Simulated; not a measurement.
# Cs2AgAuCl6, HSE06: a self-consistent calculation at fixed positions

Program: an electronic-structure code (development build), plane waves with its own PAW datasets. The cell matches entry 1010145 of the Crystallography Open Database, at 1.022 times its volume per atom. It carries a charge of -2 e.

## Input

Lengths are in Å, energies in eV and positions fractional. Keys for the starting density, mixing and convergence are left out.

```yaml
crystal:
  lattice:
    - [0.0, 5.263139, 5.263139]
    - [5.263139, 0.0, 5.263139]
    - [5.263139, 5.263139, 0.0]
  atoms:
    - { symbol: Cs, position: [0.25, 0.25, 0.25] }
    - { symbol: Cs, position: [0.75, 0.75, 0.75] }
    - { symbol: Ag, position: [0.5, 0.5, 0.5] }
    - { symbol: Au, position: [0.0, 0.0, 0.0] }
    - { symbol: Cl, position: [0.76, 0.24, 0.24] }
    - { symbol: Cl, position: [0.24, 0.76, 0.24] }
    - { symbol: Cl, position: [0.24, 0.76, 0.76] }
    - { symbol: Cl, position: [0.76, 0.24, 0.76] }
    - { symbol: Cl, position: [0.24, 0.24, 0.76] }
    - { symbol: Cl, position: [0.76, 0.76, 0.24] }
kpoints:
  mp_grid: { grid: [2, 2, 2], shift: [0, 0, 0] }
magnetization:
  spin_polarized: false
scf:
  occupations: { method: fermi_dirac, width: 0.1472 }
hamiltonian:
  pseudopotentials: { kind: paw }
  xc: hse06
total_charge: -2
basis:
  ecutwfc: 420
```

## Result

The hybrid ran on the mesh above. Its free energy and density were then corrected to a 3×3×3 mesh, by adding the change that a PBE run showed between the two meshes.

- Free energy: -38578.5240 eV per cell, -3857.8524 eV per atom (its zero depends on the PAW datasets)
- Valence electrons: 100
- k-points at the start of the run: 3
- Spin: not polarised

Electrons near each atom are the smooth valence density's integral over a sphere (radii in Å: Cs 1.40, Ag 1.40, Au 1.40, Cl 1.28). The spheres may overlap, only waves up to 11 Å⁻¹ are summed, and the values aren't ionic charges.

| Atom | Electrons |
|---|---|
| Cs 1 | 6.71 |
| Cs 2 | 6.71 |
| Ag 3 | 17.96 |
| Au 4 | 18.00 |
| Cl 5 | 6.31 |
| Cl 6 | 6.31 |
| Cl 7 | 6.31 |
| Cl 8 | 6.31 |
| Cl 9 | 6.31 |
| Cl 10 | 6.31 |

Long-wave Fourier components of the smooth valence density, as the integral over the cell of the density times exp(-iG·r), in electrons:

| h k l | d, Å | Re | Im |
|---|---|---|---|
| 0 0 1 | 6.077 | 1.98 | 0.00 |
| 0 1 0 | 6.077 | 1.98 | 0.00 |
| 1 0 0 | 6.077 | 1.98 | 0.00 |
| 1 1 1 | 6.077 | 1.98 | 0.00 |
| 0 1 1 | 5.263 | 32.1 | 0.00 |
| 1 0 1 | 5.263 | 32.1 | 0.00 |
| 1 1 0 | 5.263 | 32.1 | 0.00 |
| 0 1 -1 | 3.722 | 27.6 | 0.00 |
| 1 0 -1 | 3.722 | 27.6 | 0.00 |
| 1 1 2 | 3.722 | 27.6 | 0.00 |
| 1 -1 0 | 3.722 | 27.6 | 0.00 |
| 1 2 1 | 3.722 | 27.6 | 0.00 |
| 2 1 1 | 3.722 | 27.6 | 0.00 |
| 0 1 2 | 3.174 | -1.30 | 0.00 |

This state isn't known to be the ground state.
